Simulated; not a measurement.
# S8Yb4Cd2, a composed functional: a self-consistent calculation at fixed positions

Program: an electronic-structure code (development build), plane waves with its own PAW datasets. The cell is disordered. It was generated, and needn't be a real material.

## Input

Lengths are in Å, energies in eV and positions fractional. Keys for the starting density, mixing and convergence are left out.

```yaml
crystal:
  lattice:
    - [9.146527, -1.004582, 2.137223]
    - [1.057714, 5.967841, 0.454446]
    - [-0.34881, 0.889917, 6.525893]
  atoms:
    - { symbol: S, position: [0.103625, 0.603844, 0.947067] }
    - { symbol: S, position: [0.561817, 0.080828, 0.75732] }
    - { symbol: S, position: [0.600295, 0.676497, 0.673572] }
    - { symbol: S, position: [0.840526, 0.683088, 0.78698] }
    - { symbol: S, position: [0.433345, 0.412285, 0.005314] }
    - { symbol: S, position: [0.333838, 0.648199, 0.694323] }
    - { symbol: S, position: [0.559292, 0.453498, 0.397929] }
    - { symbol: S, position: [0.292041, 0.490886, 0.379861] }
    - { symbol: Yb, position: [0.084963, 0.96471, 0.549653] }
    - { symbol: Yb, position: [0.179658, 0.100535, 0.003778] }
    - { symbol: Yb, position: [0.851262, 0.791943, 0.223008] }
    - { symbol: Yb, position: [0.472812, 0.958685, 0.299488] }
    - { symbol: Cd, position: [0.804927, 0.328148, 0.585661] }
    - { symbol: Cd, position: [0.724244, 0.310827, 0.053855] }
kpoints:
  mp_grid: { grid: [2, 3, 3], shift: [0.0, 0.5, 0.5] }
magnetization:
  spin_polarized: false
scf:
  occupations: { method: fermi_dirac, width: 0.094 }
  lower_state_search: "off"
hamiltonian:
  pseudopotentials: { kind: paw }
  xc: { exchange: { rpbe: 0.13, rpw86: 0.87 }, correlation: lda }
basis:
  ecutwfc: 420
```

## Result

- Free energy: -79912.6579 eV per cell, -5708.0470 eV per atom (its zero depends on the PAW datasets)
- Energy extrapolated to zero smearing: -79912.4469 eV per cell
- Valence electrons: 184
- k-points at the start of the run: 10
- Spin: not polarised

Electrons near each atom are the smooth valence density's integral over a sphere (radii in Å: S 1.32, Yb 1.40, Cd 1.40). The spheres may overlap, only waves up to 11 Å⁻¹ are summed, and the values aren't ionic charges.

| Atom | Electrons |
|---|---|
| S 1 | 5.24 |
| S 2 | 5.14 |
| S 3 | 5.22 |
| S 4 | 5.25 |
| S 5 | 5.18 |
| S 6 | 5.22 |
| S 7 | 5.23 |
| S 8 | 5.09 |
| Yb 9 | 21.98 |
| Yb 10 | 21.96 |
| Yb 11 | 21.96 |
| Yb 12 | 21.94 |
| Cd 13 | 18.73 |
| Cd 14 | 18.70 |

Long-wave Fourier components of the smooth valence density, as its integral over the cell times exp(-iG·r), in electrons:

| h k l | d, Å | Re | Im |
|---|---|---|---|
| 1 0 0 | 9.315 | 7.17 | 15.3 |
| 0 0 1 | 6.397 | -0.87 | -18.3 |
| 0 1 0 | 5.951 | 28.4 | -5.13 |
| 1 0 1 | 5.673 | 6.79 | 9.73 |
| 1 1 0 | 5.136 | 15.7 | -22.6 |
| 1 0 -1 | 4.948 | -8.64 | -17.7 |
| 1 -1 0 | 4.902 | 4.71 | -37.5 |
| 0 1 1 | 4.832 | 8.77 | -34.6 |
| 2 0 0 | 4.657 | -14.7 | -3.03 |
| 1 1 1 | 4.583 | -2.94 | 33.7 |
| 2 0 1 | 4.057 | -5.05 | -18.2 |
| 1 -1 -1 | 4.046 | 12.2 | -4.69 |
| 0 1 -1 | 3.999 | -19.5 | 0.62 |
| 2 1 0 | 3.763 | 6.83 | 5.32 |

This state isn't known to be the ground state.
